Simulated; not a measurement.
# Y2As4I2, PBE: a self-consistent calculation at fixed positions

Program: an electronic-structure code (development build), plane waves with its own PAW datasets. The cell is a known structure type with other elements put in, then strained and with its atoms displaced. It was generated, and needn't be a real material.

## Input

Lengths are in Å, energies in eV and positions fractional. Keys for the starting density, mixing and convergence are left out.

```yaml
crystal:
  lattice:
    - [4.196629, 0.257802, 0.17194]
    - [0.257802, 4.38224, -0.174432]
    - [0.43697, -0.443303, 11.502241]
  atoms:
    - { symbol: "Y", position: [0.227047, 0.243242, 0.237666] }
    - { symbol: "Y", position: [0.731293, 0.735855, 0.748119] }
    - { symbol: As, position: [0.730689, 0.256885, 0.003682] }
    - { symbol: As, position: [0.231697, 0.738911, 0.000675] }
    - { symbol: As, position: [0.733805, 0.746998, 0.341027] }
    - { symbol: As, position: [0.228341, 0.271744, 0.651208] }
    - { symbol: I, position: [0.72134, 0.283257, 0.513404] }
    - { symbol: I, position: [0.272492, 0.739983, 0.494879] }
kpoints:
  mp_grid: { grid: [4, 4, 2], shift: [0.0, 0.5, 0.5] }
magnetization:
  spin_polarized: false
scf:
  occupations: { method: fermi_dirac }
  lower_state_search: "off"
hamiltonian:
  pseudopotentials: { kind: paw }
  xc: pbe
basis:
  ecutwfc: 420
```

## Result

- Free energy: -42144.1607 eV per cell, -5268.0201 eV per atom (its zero depends on the PAW datasets)
- Energy extrapolated to zero smearing: -42144.1022 eV per cell
- Valence electrons: 116
- k-points at the start of the run: 16
- Spin: not polarised

Electrons near each atom are the smooth valence density's integral over a sphere (radii in Å: Y 1.40, As 1.40, I 1.40). The spheres may overlap, only waves up to 11 Å⁻¹ are summed, and the values aren't ionic charges.

| Atom | Electrons |
|---|---|
| Y 1 | 8.66 |
| Y 2 | 8.71 |
| As 3 | 13.70 |
| As 4 | 13.69 |
| As 5 | 14.14 |
| As 6 | 14.27 |
| I 7 | 15.34 |
| I 8 | 15.31 |

Long-wave Fourier components of the smooth valence density, as its integral over the cell times exp(-iG·r), in electrons:

| h k l | d, Å | Re | Im |
|---|---|---|---|
| 0 0 1 | 11.443 | -19.0 | 0.07 |
| 0 0 2 | 5.722 | 28.2 | -4.21 |
| 0 1 0 | 4.346 | -7.13 | 0.32 |
| 0 1 -1 | 4.184 | -3.85 | 1.74 |
| 1 0 0 | 4.163 | -3.51 | 0.00 |
| 1 0 1 | 4.025 | 8.46 | 0.37 |
| 0 1 1 | 3.953 | 10.2 | -2.70 |
| 0 0 3 | 3.814 | 20.5 | 2.40 |
| 1 0 -1 | 3.808 | -1.48 | -0.56 |
| 0 1 -2 | 3.613 | 21.1 | -2.39 |
| 1 0 2 | 3.513 | -21.9 | -3.57 |
| 0 1 2 | 3.327 | -26.6 | 0.84 |
| 1 0 -2 | 3.236 | 13.7 | 0.89 |
| 1 1 0 | 3.213 | 10.0 | -1.87 |

This state isn't known to be the ground state.
